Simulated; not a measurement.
# PbTiO3, HSE06: a self-consistent calculation at fixed positions

Program: an electronic-structure code (development build), plane waves with its own PAW datasets. The cell matches entry 2107528 of the Crystallography Open Database, at 1.027 times its volume per atom.

## Input

Lengths are in Å, energies in eV and positions fractional. Keys for the starting density, mixing and convergence are left out.

```yaml
crystal:
  lattice:
    - [3.98512607, 0.0, 0.0]
    - [0.0, 3.98512607, 0.0]
    - [0.0, 0.0, 4.05150616]
  atoms:
    - { symbol: Pb, position: [0.0, 0.0, 0.0] }
    - { symbol: Ti, position: [0.5, 0.5, 0.523], spin: 1.0 }
    - { symbol: O, position: [0.5, 0.5, 0.061] }
    - { symbol: O, position: [0.5, 0.0, 0.563] }
    - { symbol: O, position: [0.0, 0.5, 0.563] }
kpoints:
  mp_grid: { grid: [3, 3, 3], shift: [0, 0, 0] }
magnetization:
  spin_polarized: true
scf:
  occupations: { method: fermi_dirac }
hamiltonian:
  pseudopotentials: { kind: paw }
  xc: hse06
basis:
  ecutwfc: 420
```

## Result

The hybrid ran on the mesh above. Its free energy and density were then corrected to a 5×5×5 mesh, by adding the change that a PBE run showed between the two meshes.

- Free energy: -16114.7278 eV per cell, -3222.9456 eV per atom (its zero depends on the PAW datasets)
- Valence electrons: 44
- k-points at the start of the run: 6
- Spin: collinear, with every site's spin moment under 0.01 μB

Electrons near each atom are the smooth valence density's integral over a sphere (radii in Å: Pb 1.40, Ti 1.40, O 0.95). The spheres may overlap, only waves up to 11 Å⁻¹ are summed, and the values aren't ionic charges.

| Atom | Electrons |
|---|---|
| Pb 1 | 11.73 |
| Ti 2 | 11.62 |
| O 3 | 5.71 |
| O 4 | 5.72 |
| O 5 | 5.72 |

Long-wave Fourier components of the smooth valence density, as its integral over the cell times exp(-iG·r), in electrons:

| h k l | d, Å | Re | Im |
|---|---|---|---|
| 0 0 1 | 4.051 | -3.81 | 3.26 |
| 0 1 0 | 3.985 | -4.31 | 0.00 |
| 1 0 0 | 3.985 | -4.31 | 0.00 |
| 0 1 1 | 2.841 | 9.68 | 0.67 |
| 0 1 -1 | 2.841 | 9.68 | -0.67 |
| 1 0 1 | 2.841 | 9.68 | 0.67 |
| 1 0 -1 | 2.841 | 9.68 | -0.67 |
| 1 1 0 | 2.818 | 9.33 | 0.00 |
| 1 -1 0 | 2.818 | 9.33 | 0.00 |
| 1 1 1 | 2.313 | 10.0 | -3.41 |
| 1 1 -1 | 2.313 | 10.0 | 3.41 |
| 1 -1 1 | 2.313 | 10.0 | -3.41 |
| 1 -1 -1 | 2.313 | 10.0 | 3.41 |
| 0 0 2 | 2.026 | 15.6 | -7.95 |

This state isn't known to be the ground state. A hybrid can settle in a wrong state on a partly filled d or f shell, so these values are doubtful.
